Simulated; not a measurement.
# Ho2Ag2Sn2, PBE: a self-consistent calculation at fixed positions

Program: an electronic-structure code (development build), plane waves with its own PAW datasets. The cell matches entry 7209338 of the Crystallography Open Database, at 1.019 times its volume per atom.

## Input

Lengths are in Å, energies in eV and positions fractional. Keys for the starting density, mixing and convergence are left out.

```yaml
crystal:
  lattice:
    - [2.350757, 4.071631, 0.0]
    - [-2.350757, 4.071631, 0.0]
    - [0.0, 0.0, 7.363224]
  atoms:
    - { symbol: Ho, position: [0.0, 0.0, 0.0] }
    - { symbol: Ho, position: [0.0, 0.0, 0.5] }
    - { symbol: Ag, position: [0.3333, 0.3334, 0.6907] }
    - { symbol: Ag, position: [0.6666, 0.6667, 0.1907] }
    - { symbol: Sn, position: [0.3333, 0.3334, 0.2802] }
    - { symbol: Sn, position: [0.6666, 0.6667, 0.7802] }
kpoints:
  mp_grid: { grid: [5, 5, 3], shift: [0.0, 0.0, 0.5] }
magnetization:
  spin_polarized: false
scf:
  occupations: { method: fermi_dirac }
  lower_state_search: "off"
hamiltonian:
  pseudopotentials: { kind: paw }
  xc: pbe
basis:
  ecutwfc: 420
```

## Result

- Free energy: -49866.7371 eV per cell, -8311.1229 eV per atom (its zero depends on the PAW datasets)
- Energy extrapolated to zero smearing: -49866.0205 eV per cell
- Valence electrons: 108
- k-points at the start of the run: 24
- Spin: not polarised

Electrons near each atom are the smooth valence density's integral over a sphere (radii in Å: Ho 1.40, Ag 1.40, Sn 1.40). The spheres may overlap, only waves up to 11 Å⁻¹ are summed, and the values aren't ionic charges.

| Atom | Electrons |
|---|---|
| Ho 1 | 18.94 |
| Ho 2 | 18.94 |
| Ag 3 | 18.19 |
| Ag 4 | 18.19 |
| Sn 5 | 12.39 |
| Sn 6 | 12.39 |

Long-wave Fourier components of the smooth valence density, as its integral over the cell times exp(-iG·r), in electrons:

| h k l | d, Å | Re | Im |
|---|---|---|---|
| 1 1 0 | 4.072 | 6.92 | 0.00 |
| 0 1 0 | 4.072 | 6.90 | 0.01 |
| 1 0 0 | 4.072 | 6.90 | -0.01 |
| 0 0 2 | 3.682 | -8.16 | -12.4 |
| 1 1 1 | 3.563 | -6.82 | -12.0 |
| 1 1 -1 | 3.563 | 6.82 | -12.0 |
| 0 1 1 | 3.563 | 6.82 | 12.0 |
| 0 1 -1 | 3.563 | -6.82 | 12.0 |
| 1 0 1 | 3.563 | 6.82 | 12.0 |
| 1 0 -1 | 3.563 | -6.82 | 12.0 |
| 1 1 2 | 2.731 | 40.9 | 5.14 |
| 1 1 -2 | 2.731 | 40.9 | -5.14 |
| 0 1 2 | 2.731 | 40.9 | 5.14 |
| 0 1 -2 | 2.731 | 40.9 | -5.15 |

This state isn't known to be the ground state.
